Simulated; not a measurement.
# HSi2Ir2, HSE06: a self-consistent calculation at fixed positions

Program: an electronic-structure code (development build), plane waves with its own PAW datasets. The cell is a known structure type with other elements put in, at an estimated volume. It was generated, and needn't be a real material.

## Input

Lengths are in Å, energies in eV and positions fractional. Keys for the starting density, mixing and convergence are left out.

```yaml
crystal:
  lattice:
    - [0.0, 3.597697, 0.0]
    - [3.597697, 0.0, 0.0]
    - [1.798849, 1.798849, -4.463123]
  atoms:
    - { symbol: H, position: [0.0, 0.0, 0.0] }
    - { symbol: Si, position: [0.3739, 0.3739, 0.2522] }
    - { symbol: Si, position: [0.6261, 0.6261, 0.7478] }
    - { symbol: Ir, position: [0.75, 0.25, 0.5] }
    - { symbol: Ir, position: [0.25, 0.75, 0.5] }
kpoints:
  mp_grid: { grid: [3, 3, 2], shift: [0, 0, 0] }
magnetization:
  spin_polarized: false
scf:
  occupations: { method: cold, width: 0.0126 }
hamiltonian:
  pseudopotentials: { kind: paw }
  xc: hse06
basis:
  ecutwfc: 420
```

## Result

The hybrid ran on the mesh above. Its free energy and density were then corrected to a 5×5×4 mesh, by adding the change that a PBE run showed between the two meshes.

- Free energy: -25157.0364 eV per cell, -5031.4073 eV per atom (its zero depends on the PAW datasets)
- Valence electrons: 43
- k-points at the start of the run: 8
- Spin: not polarised

Electrons near each atom are the smooth valence density's integral over a sphere (radii in Å: H 0.66, Si 1.40, Ir 1.40). The spheres may overlap, only waves up to 11 Å⁻¹ are summed, and the values aren't ionic charges.

| Atom | Electrons |
|---|---|
| H 1 | 0.48 |
| Si 2 | 5.81 |
| Si 3 | 5.81 |
| Ir 4 | 17.43 |
| Ir 5 | 17.43 |

Long-wave Fourier components of the smooth valence density, as its integral over the cell times exp(-iG·r), in electrons:

| h k l | d, Å | Re | Im |
|---|---|---|---|
| 0 0 1 | 4.463 | -25.7 | 0.00 |
| 0 1 0 | 3.337 | -1.33 | 0.00 |
| 0 1 1 | 3.337 | -1.33 | 0.00 |
| 1 0 0 | 3.337 | -1.33 | 0.00 |
| 1 0 1 | 3.337 | -1.33 | 0.00 |
| 1 1 1 | 2.544 | -14.8 | 0.00 |
| 1 -1 0 | 2.544 | -14.8 | 0.00 |
| 0 1 2 | 2.293 | 1.12 | 0.00 |
| 0 1 -1 | 2.293 | 1.12 | 0.00 |
| 1 0 2 | 2.293 | 1.12 | 0.00 |
| 1 0 -1 | 2.293 | 1.12 | 0.00 |
| 0 0 2 | 2.232 | 13.7 | 0.00 |
| 1 1 0 | 2.210 | 14.0 | 0.00 |
| 1 1 2 | 2.210 | 14.0 | 0.00 |

This state isn't known to be the ground state.
